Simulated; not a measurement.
# Nb2La3N6C, a composed functional: a self-consistent calculation at fixed positions

Program: an electronic-structure code (development build), plane waves with its own PAW datasets. The cell is a crystal's, with a point defect. It was generated, and needn't be a real material.

## Input

Lengths are in Å, energies in eV and positions fractional. Keys for the starting density, mixing and convergence are left out.

```yaml
crystal:
  lattice:
    - [0.089999, 4.318135, -0.025906]
    - [4.197145, 0.089999, 0.090352]
    - [1.919856, 2.268212, -10.107929]
  atoms:
    - { symbol: Nb, position: [0.392222, 0.407786, 0.203101] }
    - { symbol: Nb, position: [0.596171, 0.588054, 0.804919] }
    - { symbol: La, position: [0.016725, 0.985991, 0.002221] }
    - { symbol: La, position: [0.80898, 0.821638, 0.363374] }
    - { symbol: La, position: [0.187951, 0.181839, 0.637714] }
    - { symbol: "N", position: [0.297109, 0.311685, 0.396566] }
    - { symbol: "N", position: [0.683146, 0.684759, 0.604694] }
    - { symbol: "N", position: [0.909853, 0.407423, 0.171475] }
    - { symbol: "N", position: [0.409394, 0.931575, 0.158912] }
    - { symbol: "N", position: [0.072624, 0.598205, 0.823855] }
    - { symbol: "N", position: [0.583002, 0.06901, 0.83765] }
    - { symbol: C, position: [0.468334, 0.399489, 0.986623] }
kpoints:
  mp_grid: { grid: [4, 4, 2], shift: [0.0, 0.0, 0.5] }
magnetization:
  spin_polarized: false
scf:
  occupations: { method: gaussian, width: 0.1952 }
  lower_state_search: "off"
hamiltonian:
  pseudopotentials: { kind: paw }
  xc: { exchange: { rpw86: 0.3, slater: 0.7 }, correlation: pbe }
basis:
  ecutwfc: 420
```

## Result

- Free energy: -29705.1885 eV per cell, -2475.4324 eV per atom (its zero depends on the PAW datasets)
- Energy extrapolated to zero smearing: -29705.1244 eV per cell
- Valence electrons: 93
- k-points at the start of the run: 16
- Spin: not polarised

Electrons near each atom are the smooth valence density's integral over a sphere (radii in Å: Nb 1.40, La 1.40, N 1.02, C 1.06). The spheres may overlap, only waves up to 11 Å⁻¹ are summed, and the values aren't ionic charges.

| Atom | Electrons |
|---|---|
| Nb 1 | 11.75 |
| Nb 2 | 12.03 |
| La 3 | 8.22 |
| La 4 | 8.15 |
| La 5 | 8.14 |
| N 6 | 4.76 |
| N 7 | 4.70 |
| N 8 | 4.73 |
| N 9 | 4.74 |
| N 10 | 4.74 |
| N 11 | 4.73 |
| C 12 | 3.68 |

Long-wave Fourier components of the smooth valence density, as its integral over the cell times exp(-iG·r), in electrons:

| h k l | d, Å | Re | Im |
|---|---|---|---|
| 0 0 1 | 10.132 | 10.4 | 0.20 |
| 0 0 2 | 5.066 | -14.2 | 0.90 |
| 1 0 1 | 4.232 | -8.43 | -1.64 |
| 1 0 0 | 4.209 | -9.18 | -1.70 |
| 0 1 0 | 4.141 | -8.72 | -1.37 |
| 0 1 1 | 4.069 | -7.36 | -1.39 |
| 1 0 2 | 3.659 | 1.80 | -1.55 |
| 0 1 -1 | 3.634 | 5.44 | -0.55 |
| 1 0 -1 | 3.614 | 3.87 | -0.19 |
| 0 1 2 | 3.493 | 5.06 | -1.69 |
| 0 0 3 | 3.377 | -8.77 | 0.75 |
| 1 1 1 | 3.073 | 20.8 | 1.91 |
| 0 1 -2 | 2.980 | 16.0 | 0.02 |
| 1 0 3 | 2.975 | 13.6 | -2.79 |

This state isn't known to be the ground state.
